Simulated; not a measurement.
# CaPd5, LDA: a self-consistent calculation at fixed positions

Program: an electronic-structure code (development build), plane waves with its own PAW datasets. The cell is disordered. It was generated, and needn't be a real material.

## Input

Lengths are in Å, energies in eV and positions fractional. Keys for the starting density, mixing and convergence are left out.

```yaml
crystal:
  lattice:
    - [4.139478, 0.527819, -1.255842]
    - [0.468117, 5.341223, -0.412932]
    - [-0.562944, -0.306957, 4.968898]
  atoms:
    - { symbol: Ca, position: [0.733026, 0.762708, 0.091005] }
    - { symbol: Pd, position: [0.158282, 0.278958, 0.068865] }
    - { symbol: Pd, position: [0.731035, 0.389723, 0.417476] }
    - { symbol: Pd, position: [0.395654, 0.958794, 0.46392] }
    - { symbol: Pd, position: [0.357026, 0.41519, 0.706785] }
    - { symbol: Pd, position: [0.039702, 0.871668, 0.743143] }
kpoints:
  mp_grid: { grid: [5, 4, 4], shift: [0.0, 0.5, 0.5] }
magnetization:
  spin_polarized: false
scf:
  occupations: { method: fermi_dirac }
  lower_state_search: "off"
hamiltonian:
  pseudopotentials: { kind: paw }
  xc: lda
basis:
  ecutwfc: 420
```

## Result

- Free energy: -35995.5647 eV per cell, -5999.2608 eV per atom (its zero depends on the PAW datasets)
- Energy extrapolated to zero smearing: -35995.4681 eV per cell
- Valence electrons: 100
- k-points at the start of the run: 40
- Spin: not polarised

Electrons near each atom are the smooth valence density's integral over a sphere (radii in Å: Ca 1.40, Pd 1.40). The spheres may overlap, only waves up to 11 Å⁻¹ are summed, and the values aren't ionic charges.

| Atom | Electrons |
|---|---|
| Ca 1 | 8.69 |
| Pd 2 | 17.36 |
| Pd 3 | 17.28 |
| Pd 4 | 17.36 |
| Pd 5 | 17.41 |
| Pd 6 | 17.40 |

Long-wave Fourier components of the smooth valence density, as its integral over the cell times exp(-iG·r), in electrons:

| h k l | d, Å | Re | Im |
|---|---|---|---|
| 0 1 0 | 5.229 | -1.75 | -9.88 |
| 0 0 1 | 4.583 | -12.1 | 8.12 |
| 1 0 0 | 3.926 | -1.03 | -13.7 |
| 1 0 -1 | 3.775 | 2.46 | -10.9 |
| 0 1 -1 | 3.560 | 5.69 | -2.03 |
| 1 1 -1 | 3.459 | 10.5 | -8.87 |
| 1 1 0 | 3.459 | -3.94 | -4.65 |
| 0 1 1 | 3.343 | -10.7 | 0.08 |
| 1 -1 0 | 2.895 | 13.1 | -10.9 |
| 1 -1 -1 | 2.774 | 19.5 | 4.75 |
| 0 2 0 | 2.615 | 0.91 | 38.8 |
| 1 0 1 | 2.542 | 27.1 | -0.01 |
| 1 2 -1 | 2.425 | 9.85 | 2.60 |
| 1 0 -2 | 2.420 | 3.28 | 10.5 |

This state isn't known to be the ground state.
